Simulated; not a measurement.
# Cu2Br2, a composed functional: a self-consistent calculation at fixed positions

Program: an electronic-structure code (development build), plane waves with its own PAW datasets. The cell is strained, with displaced atoms. It was generated, and needn't be a real material.

## Input

Lengths are in Å, energies in eV and positions fractional. Keys for the starting density, mixing and convergence are left out.

```yaml
crystal:
  lattice:
    - [-2.914199, 0.006294, 2.96594]
    - [2.922641, -0.024778, 2.974383]
    - [-0.031072, 5.894539, -0.018484]
  atoms:
    - { symbol: Cu, position: [0.955716, 0.000651, 0.989533], spin: 1.0 }
    - { symbol: Cu, position: [0.523429, 0.518075, 0.51734], spin: 1.0 }
    - { symbol: Br, position: [0.971836, 0.536175, 0.250119] }
    - { symbol: Br, position: [0.530397, 0.031987, 0.733609] }
kpoints:
  mp_grid: { grid: [3, 3, 2], shift: [0, 0, 0] }
magnetization:
  spin_polarized: true
scf:
  occupations: { method: fermi_dirac }
hamiltonian:
  pseudopotentials: { kind: paw }
  xc:
    exchange: pbe
    correlation: pbe
    exx: { coeff: 0.499, omega: 0.107 }
basis:
  ecutwfc: 420
```

## Result

The hybrid ran on the mesh above. Its free energy and density were then corrected to a 4×4×3 mesh, by adding the change that a PBE run showed between the two meshes.

- Free energy: -18823.4711 eV per cell, -4705.8678 eV per atom (its zero depends on the PAW datasets)
- Valence electrons: 52
- k-points at the start of the run: 10
- Spin: collinear, with every site's spin moment under 0.01 μB

Electrons near each atom are the smooth valence density's integral over a sphere (radii in Å: Cu 1.40, Br 1.40). The spheres may overlap, only waves up to 11 Å⁻¹ are summed, and the values aren't ionic charges.

| Atom | Electrons |
|---|---|
| Cu 1 | 18.35 |
| Cu 2 | 18.41 |
| Br 3 | 6.20 |
| Br 4 | 6.24 |

Long-wave Fourier components of the smooth valence density, as the integral over the cell of the density times exp(-iG·r), in electrons:

| h k l | d, Å | Re | Im |
|---|---|---|---|
| 0 0 1 | 5.894 | -0.52 | 3.00 |
| 0 1 0 | 4.169 | 0.11 | 1.91 |
| 1 0 0 | 4.157 | -0.43 | 8.57 |
| 0 1 -1 | 3.423 | 29.0 | -8.00 |
| 1 0 1 | 3.402 | 29.7 | -5.67 |
| 1 0 -1 | 3.392 | 30.8 | 9.47 |
| 0 1 1 | 3.385 | 31.5 | 4.44 |
| 1 1 0 | 2.970 | 22.8 | 1.42 |
| 0 0 2 | 2.947 | 23.2 | -1.80 |
| 1 -1 0 | 2.918 | 23.3 | 2.46 |
| 1 1 -1 | 2.659 | 0.78 | 4.73 |
| 1 1 1 | 2.646 | -0.37 | 9.75 |
| 1 -1 1 | 2.626 | -1.29 | 6.54 |
| 1 -1 -1 | 2.604 | 0.73 | 2.09 |

This state isn't known to be the ground state.
